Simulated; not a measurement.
# Mn2K2Sb2, PBEsol with spin-orbit coupling: a self-consistent calculation at fixed positions

Program: an electronic-structure code (development build), plane waves with its own PAW datasets. The cell is a known structure type with other elements put in, at an estimated volume. It was generated, and needn't be a real material.

## Input

Lengths are in Å, energies in eV and positions fractional. Keys for the starting density, mixing and convergence are left out.

```yaml
crystal:
  lattice:
    - [4.790095, 0.0, 0.0]
    - [0.0, 4.790095, 0.0]
    - [0.0, 0.0, 8.164663]
  atoms:
    - { symbol: Mn, position: [0.0, 0.0, 0.0], spin: 4.5, spin_axis: [0.0, 0.0, 1.0] }
    - { symbol: Mn, position: [0.5, 0.5, 0.0], spin: -4.5, spin_axis: [0.0, 0.0, 1.0] }
    - { symbol: K, position: [0.5, 0.0, 0.6456] }
    - { symbol: K, position: [0.0, 0.5, 0.3544] }
    - { symbol: Sb, position: [0.5, 0.0, 0.2001] }
    - { symbol: Sb, position: [0.0, 0.5, 0.7999] }
kpoints:
  mp_grid: { grid: [4, 4, 3], shift: [0.5, 0.5, 0.0] }
magnetization:
  noncollinear: true
  spin_orbit: true
scf:
  occupations: { method: fermi_dirac, width: 0.0171 }
hamiltonian:
  pseudopotentials: { kind: paw_fr }
  xc: pbesol
basis:
  ecutwfc: 420
```

## Result

- Free energy: -23591.3912 eV per cell, -3931.8985 eV per atom (its zero depends on the PAW datasets)
- Energy extrapolated to zero smearing: -23591.3912 eV per cell
- Valence electrons: 78
- k-points at the start of the run: 9
- Spin: spinor wavefunctions
- Total spin moment of the cell: about (0.0, 0.0, 0.0) μB

Electrons near each atom are the smooth valence density's integral over a sphere (radii in Å: Mn 1.40, K 1.40, Sb 1.40). The spheres may overlap, only waves up to 11 Å⁻¹ are summed, and the values aren't ionic charges. The spin moments are the program's own, under a smooth weight round each atom that overlaps its neighbours', so an atom can show some of a neighbour's spin and they needn't add up to the total.

| Atom | Electrons | Spin moment (x, y, z), μB |
|---|---|---|
| Mn 1 | 13.86 | 0.00, 0.00, 3.81 |
| Mn 2 | 13.86 | 0.00, 0.00, -3.81 |
| K 3 | 7.84 | 0.00, 0.00, 0.00 |
| K 4 | 7.84 | 0.00, 0.00, 0.00 |
| Sb 5 | 13.16 | 0.00, 0.00, 0.00 |
| Sb 6 | 13.16 | 0.00, 0.00, 0.00 |

Long-wave Fourier components of the smooth valence density, as its integral over the cell times exp(-iG·r), in electrons:

| h k l | d, Å | Re | Im |
|---|---|---|---|
| 0 0 1 | 8.165 | 27.0 | 0.00 |
| 0 1 1 | 4.131 | 0.00 | -11.2 |
| 0 1 -1 | 4.131 | 0.00 | 11.2 |
| 1 0 1 | 4.131 | 0.00 | 11.2 |
| 1 0 -1 | 4.131 | 0.00 | -11.2 |
| 0 0 2 | 4.082 | 2.68 | 0.00 |
| 1 1 0 | 3.387 | -8.72 | 0.00 |
| 1 -1 0 | 3.387 | -8.72 | 0.00 |
| 1 1 1 | 3.129 | 21.9 | 0.00 |
| 1 1 -1 | 3.129 | 21.9 | 0.00 |
| 1 -1 1 | 3.129 | 21.9 | 0.00 |
| 1 -1 -1 | 3.129 | 21.9 | 0.00 |
| 0 1 2 | 3.107 | 0.00 | -20.7 |
| 0 1 -2 | 3.107 | 0.00 | 20.7 |

This state isn't known to be the ground state.
